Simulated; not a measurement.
# Eu4O4, PBE: a self-consistent calculation at fixed positions

Program: an electronic-structure code (development build), plane waves with its own PAW datasets. The cell is strained, with displaced atoms. It was generated, and needn't be a real material.

## Input

Lengths are in Å, energies in eV and positions fractional. Keys for the starting density, mixing and convergence are left out.

```yaml
crystal:
  lattice:
    - [-2.582563, 0.055778, 2.567963]
    - [2.653756, -5.091512, 2.5276]
    - [2.540227, 5.089538, 2.637183]
  atoms:
    - { symbol: Eu, position: [0.941095, 0.97572, 0.017353] }
    - { symbol: Eu, position: [0.944875, 0.484658, 0.475382] }
    - { symbol: Eu, position: [0.433166, 0.992992, 0.53085] }
    - { symbol: Eu, position: [0.461865, 0.465373, 0.020774] }
    - { symbol: O, position: [0.946845, 0.231408, 0.789764] }
    - { symbol: O, position: [0.045659, 0.823587, 0.301811] }
    - { symbol: O, position: [0.521157, 0.255808, 0.21651] }
    - { symbol: O, position: [0.468811, 0.754782, 0.755908] }
kpoints:
  mp_grid: { grid: [5, 3, 3], shift: [0.0, 0.0, 0.5] }
magnetization:
  spin_polarized: false
scf:
  occupations: { method: fermi_dirac }
  lower_state_search: "off"
hamiltonian:
  pseudopotentials: { kind: paw }
  xc: pbe
basis:
  ecutwfc: 420
```

## Result

- Free energy: -37320.6135 eV per cell, -4665.0767 eV per atom (its zero depends on the PAW datasets)
- Energy extrapolated to zero smearing: -37319.1734 eV per cell
- Valence electrons: 92
- k-points at the start of the run: 23
- Spin: not polarised

Electrons near each atom are the smooth valence density's integral over a sphere (radii in Å: Eu 1.40, O 0.95). The spheres may overlap, only waves up to 11 Å⁻¹ are summed, and the values aren't ionic charges.

| Atom | Electrons |
|---|---|
| Eu 1 | 14.87 |
| Eu 2 | 14.83 |
| Eu 3 | 15.01 |
| Eu 4 | 14.99 |
| O 5 | 5.59 |
| O 6 | 5.67 |
| O 7 | 5.68 |
| O 8 | 5.57 |

Long-wave Fourier components of the smooth valence density, as its integral over the cell times exp(-iG·r), in electrons:

| h k l | d, Å | Re | Im |
|---|---|---|---|
| 0 1 0 | 5.946 | 3.35 | -2.21 |
| 0 0 1 | 5.944 | 1.21 | -2.60 |
| 0 1 -1 | 5.089 | 0.94 | -7.68 |
| 0 1 1 | 3.662 | -1.64 | -0.72 |
| 1 0 0 | 3.641 | -0.51 | 0.52 |
| 1 -1 0 | 3.137 | -0.91 | -3.86 |
| 1 0 1 | 3.123 | -1.95 | -0.23 |
| 1 0 -1 | 3.086 | -2.27 | 5.76 |
| 0 2 -1 | 3.079 | -7.91 | 6.69 |
| 0 1 -2 | 3.078 | 0.25 | 4.04 |
| 1 1 0 | 3.074 | 6.39 | -0.15 |
| 1 -1 1 | 3.005 | 19.8 | 5.03 |
| 0 2 0 | 2.973 | 20.9 | 12.8 |
| 0 0 2 | 2.972 | 20.6 | -1.88 |

This state isn't known to be the ground state.
